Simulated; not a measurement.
# Fe2Nb2O8, PBE: a self-consistent calculation at fixed positions

Program: an electronic-structure code (development build), plane waves with its own PAW datasets. The cell is strained, with displaced atoms. It was generated, and needn't be a real material.

## Input

Lengths are in Å, energies in eV and positions fractional. Keys for the starting density, mixing and convergence are left out.

```yaml
crystal:
  lattice:
    - [4.978531, -0.013164, -0.060656]
    - [-0.014786, 5.719668, 0.014413]
    - [-0.061189, 0.011933, 4.755199]
  atoms:
    - { symbol: Fe, position: [0.248187, 0.686171, 0.498199] }
    - { symbol: Fe, position: [0.747342, 0.325874, 0.544999] }
    - { symbol: Nb, position: [0.246074, 0.176111, 0.985579] }
    - { symbol: Nb, position: [0.717503, 0.818764, 0.025276] }
    - { symbol: O, position: [0.910227, 0.140849, 0.773467] }
    - { symbol: O, position: [0.598458, 0.120215, 0.241052] }
    - { symbol: O, position: [0.063632, 0.881468, 0.225567] }
    - { symbol: O, position: [0.416645, 0.88018, 0.752928] }
    - { symbol: O, position: [0.423499, 0.389934, 0.749099] }
    - { symbol: O, position: [0.084972, 0.430149, 0.250322] }
    - { symbol: O, position: [0.575957, 0.615427, 0.257572] }
    - { symbol: O, position: [0.940327, 0.594888, 0.74164] }
kpoints:
  mp_grid: { grid: [4, 3, 4], shift: [0.0, 0.5, 0.5] }
magnetization:
  spin_polarized: false
scf:
  occupations: { method: fermi_dirac }
  lower_state_search: "off"
hamiltonian:
  pseudopotentials: { kind: paw }
  xc: pbe
basis:
  ecutwfc: 420
```

## Result

- Free energy: -22605.8036 eV per cell, -1883.8170 eV per atom (its zero depends on the PAW datasets)
- Energy extrapolated to zero smearing: -22605.6186 eV per cell
- Valence electrons: 106
- k-points at the start of the run: 24
- Spin: not polarised

Electrons near each atom are the smooth valence density's integral over a sphere (radii in Å: Fe 1.40, Nb 1.40, O 0.95). The spheres may overlap, only waves up to 11 Å⁻¹ are summed, and the values aren't ionic charges.

| Atom | Electrons |
|---|---|
| Fe 1 | 16.19 |
| Fe 2 | 16.39 |
| Nb 3 | 11.68 |
| Nb 4 | 12.05 |
| O 5 | 5.80 |
| O 6 | 5.67 |
| O 7 | 5.71 |
| O 8 | 5.76 |
| O 9 | 5.70 |
| O 10 | 5.56 |
| O 11 | 5.78 |
| O 12 | 5.58 |

Long-wave Fourier components of the smooth valence density, as its integral over the cell times exp(-iG·r), in electrons:

| h k l | d, Å | Re | Im |
|---|---|---|---|
| 0 1 0 | 5.720 | -5.48 | 0.96 |
| 1 0 0 | 4.977 | -1.20 | 0.22 |
| 0 0 1 | 4.754 | -6.44 | 2.95 |
| 1 -1 0 | 3.764 | -11.9 | 1.25 |
| 1 1 0 | 3.745 | 8.50 | -0.71 |
| 0 1 1 | 3.665 | 25.6 | -3.22 |
| 0 1 -1 | 3.647 | 11.8 | 0.72 |
| 1 0 -1 | 3.482 | 0.26 | 0.38 |
| 1 0 1 | 3.396 | -0.95 | 0.20 |
| 1 -1 -1 | 2.983 | 29.1 | 6.25 |
| 1 1 -1 | 2.965 | -35.2 | -4.04 |
| 1 1 1 | 2.920 | -25.5 | 1.99 |
| 1 -1 1 | 2.920 | 32.2 | -2.04 |
| 0 2 0 | 2.860 | -16.2 | 0.19 |

This state isn't known to be the ground state.
